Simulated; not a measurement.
# Lu4N4Li4Zn4P4, a composed functional: a self-consistent calculation at fixed positions

Program: an electronic-structure code (development build), plane waves with its own PAW datasets. The cell is a stack of two films. It was generated, and needn't be a real material.

## Input

Lengths are in Å, energies in eV and positions fractional. Keys for the starting density, mixing and convergence are left out.

```yaml
crystal:
  lattice:
    - [3.849127, -0.128548, 0.145487]
    - [2.035889, -3.31028, 0.006528]
    - [1.000766, 0.52594, 26.134566]
  atoms:
    - { symbol: Lu, position: [0.453631, 0.866429, 0.022788] }
    - { symbol: Lu, position: [0.788614, 0.204626, 0.110748] }
    - { symbol: Lu, position: [0.113903, 0.536412, 0.197962] }
    - { symbol: Lu, position: [0.448566, 0.864563, 0.285468] }
    - { symbol: "N", position: [0.113547, 0.538084, 0.065764] }
    - { symbol: "N", position: [0.456276, 0.863311, 0.154102] }
    - { symbol: "N", position: [0.787734, 0.182976, 0.241034] }
    - { symbol: "N", position: [0.116449, 0.534196, 0.329523] }
    - { symbol: Li, position: [0.621831, 0.271561, 0.492418] }
    - { symbol: Li, position: [0.952573, 0.613135, 0.650187] }
    - { symbol: Li, position: [0.29706, 0.935362, 0.80428] }
    - { symbol: Li, position: [0.610242, 0.276889, 0.962123] }
    - { symbol: Zn, position: [0.953468, 0.606359, 0.414026] }
    - { symbol: Zn, position: [0.286664, 0.94194, 0.568885] }
    - { symbol: Zn, position: [0.628371, 0.269549, 0.72705] }
    - { symbol: Zn, position: [0.959238, 0.599714, 0.881834] }
    - { symbol: P, position: [0.623367, 0.267942, 0.374281] }
    - { symbol: P, position: [0.94489, 0.605122, 0.531559] }
    - { symbol: P, position: [0.288459, 0.942174, 0.688278] }
    - { symbol: P, position: [0.625688, 0.265609, 0.84275] }
kpoints:
  mp_grid: { grid: [6, 6, 1], shift: [0.5, 0.0, 0.5] }
magnetization:
  spin_polarized: false
scf:
  occupations: { method: fermi_dirac }
  lower_state_search: "off"
hamiltonian:
  pseudopotentials: { kind: paw }
  xc: { exchange: r2scan, correlation: pbe }
basis:
  ecutwfc: 500
```

## Result

- Free energy: -77673.3154 eV per cell, -3883.6658 eV per atom (its zero depends on the PAW datasets)
- Energy extrapolated to zero smearing: -77673.2282 eV per cell
- Valence electrons: 200
- k-points at the start of the run: 18
- Spin: not polarised

Electrons near each atom are the smooth valence density's integral over a sphere (radii in Å: Lu 1.40, N 1.02, Li 1.40, Zn 1.40, P 1.39). The spheres may overlap, only waves up to 11 Å⁻¹ are summed, and the values aren't ionic charges.

| Atom | Electrons |
|---|---|
| Lu 1 | 22.89 |
| Lu 2 | 22.97 |
| Lu 3 | 22.97 |
| Lu 4 | 22.86 |
| N 5 | 4.79 |
| N 6 | 4.82 |
| N 7 | 4.83 |
| N 8 | 4.73 |
| Li 9 | 2.89 |
| Li 10 | 2.93 |
| Li 11 | 2.92 |
| Li 12 | 2.74 |
| Zn 13 | 11.34 |
| Zn 14 | 11.32 |
| Zn 15 | 11.30 |
| Zn 16 | 11.29 |
| P 17 | 4.54 |
| P 18 | 4.70 |
| P 19 | 4.69 |
| P 20 | 4.65 |

Long-wave Fourier components of the smooth valence density, as its integral over the cell times exp(-iG·r), in electrons:

| h k l | d, Å | Re | Im |
|---|---|---|---|
| 0 0 1 | 26.059 | 29.1 | -52.0 |
| 0 0 2 | 13.030 | -15.3 | -25.4 |
| 0 0 3 | 8.686 | -0.26 | -1.71 |
| 0 0 4 | 6.515 | 5.80 | -14.8 |
| 0 0 5 | 5.212 | -6.59 | -9.25 |
| 0 0 6 | 4.343 | -8.90 | -25.2 |
| 0 0 7 | 3.723 | 39.3 | -6.78 |
| 1 1 0 | 3.405 | -14.9 | -8.87 |
| 1 1 1 | 3.397 | 2.67 | 10.0 |
| 1 1 -1 | 3.357 | 6.35 | -14.2 |
| 1 1 2 | 3.332 | -8.34 | -38.2 |
| 1 1 -2 | 3.258 | 1.73 | 8.37 |
| 0 0 8 | 3.257 | -1.04 | -12.2 |
| 0 1 0 | 3.238 | 0.89 | 15.9 |

This state isn't known to be the ground state.
